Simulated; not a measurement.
# Cs4Te4Mn2, a composed functional: a self-consistent calculation at fixed positions

Program: an electronic-structure code (development build), plane waves with its own PAW datasets. The cell is strained, with displaced atoms. It was generated, and needn't be a real material.

## Input

Lengths are in Å, energies in eV and positions fractional. Keys for the starting density, mixing and convergence are left out.

```yaml
crystal:
  lattice:
    - [0.043059, -0.024446, 6.980502]
    - [7.912909, 0.019034, 0.048029]
    - [3.953088, 7.482557, -3.492258]
  atoms:
    - { symbol: Cs, position: [0.138055, 0.212149, 0.283998] }
    - { symbol: Cs, position: [0.873604, 0.81097, 0.714261] }
    - { symbol: Cs, position: [0.318434, 0.467807, 0.696427] }
    - { symbol: Cs, position: [0.698953, 0.499499, 0.318943] }
    - { symbol: Te, position: [0.895851, 0.315827, 0.772825] }
    - { symbol: Te, position: [0.059488, 0.727472, 0.187685] }
    - { symbol: Te, position: [0.590214, 0.093316, 0.196554] }
    - { symbol: Te, position: [0.452877, 0.938153, 0.788904] }
    - { symbol: Mn, position: [0.232292, 0.008084, 0.994108] }
    - { symbol: Mn, position: [0.741326, 0.974475, 0.994517] }
kpoints:
  mp_grid: { grid: [3, 3, 3], shift: [0.0, 0.5, 0.5] }
magnetization:
  spin_polarized: false
scf:
  occupations: { method: cold, width: 0.0187 }
  lower_state_search: "off"
hamiltonian:
  pseudopotentials: { kind: paw }
  xc:
    exchange: { pbe: { weight: 1.0, kappa: 1.063, mu: 0.1496 } }
    correlation: pbesol
basis:
  ecutwfc: 420
```

## Result

- Free energy: -57933.1356 eV per cell, -5793.3136 eV per atom (its zero depends on the PAW datasets)
- Energy extrapolated to zero smearing: -57933.1356 eV per cell
- Valence electrons: 130
- k-points at the start of the run: 14
- Spin: not polarised

Electrons near each atom are the smooth valence density's integral over a sphere (radii in Å: Cs 1.40, Te 1.40, Mn 1.40). The spheres may overlap, only waves up to 11 Å⁻¹ are summed, and the values aren't ionic charges.

| Atom | Electrons |
|---|---|
| Cs 1 | 6.69 |
| Cs 2 | 6.70 |
| Cs 3 | 6.71 |
| Cs 4 | 6.71 |
| Te 5 | 14.15 |
| Te 6 | 14.23 |
| Te 7 | 14.11 |
| Te 8 | 14.25 |
| Mn 9 | 14.03 |
| Mn 10 | 14.54 |

Long-wave Fourier components of the smooth valence density, as its integral over the cell times exp(-iG·r), in electrons:

| h k l | d, Å | Re | Im |
|---|---|---|---|
| 0 0 1 | 7.461 | 35.5 | 2.62 |
| 0 1 1 | 7.005 | 39.1 | 3.73 |
| 0 1 0 | 6.976 | 35.4 | -1.73 |
| 1 0 -1 | 6.340 | 0.24 | 3.34 |
| 1 0 0 | 6.305 | 3.85 | 6.95 |
| 1 1 0 | 5.266 | -14.1 | 4.28 |
| 1 -1 -1 | 5.203 | 10.7 | 1.36 |
| 1 1 -1 | 4.307 | -27.3 | 8.26 |
| 1 1 1 | 4.298 | 18.8 | 0.92 |
| 1 -1 -2 | 4.285 | 31.5 | -1.70 |
| 1 -1 0 | 4.251 | -23.7 | -4.07 |
| 0 1 2 | 4.220 | 25.1 | 5.23 |
| 0 1 -1 | 4.202 | 28.8 | 4.03 |
| 1 0 -2 | 4.064 | 0.97 | -0.76 |

This state isn't known to be the ground state.
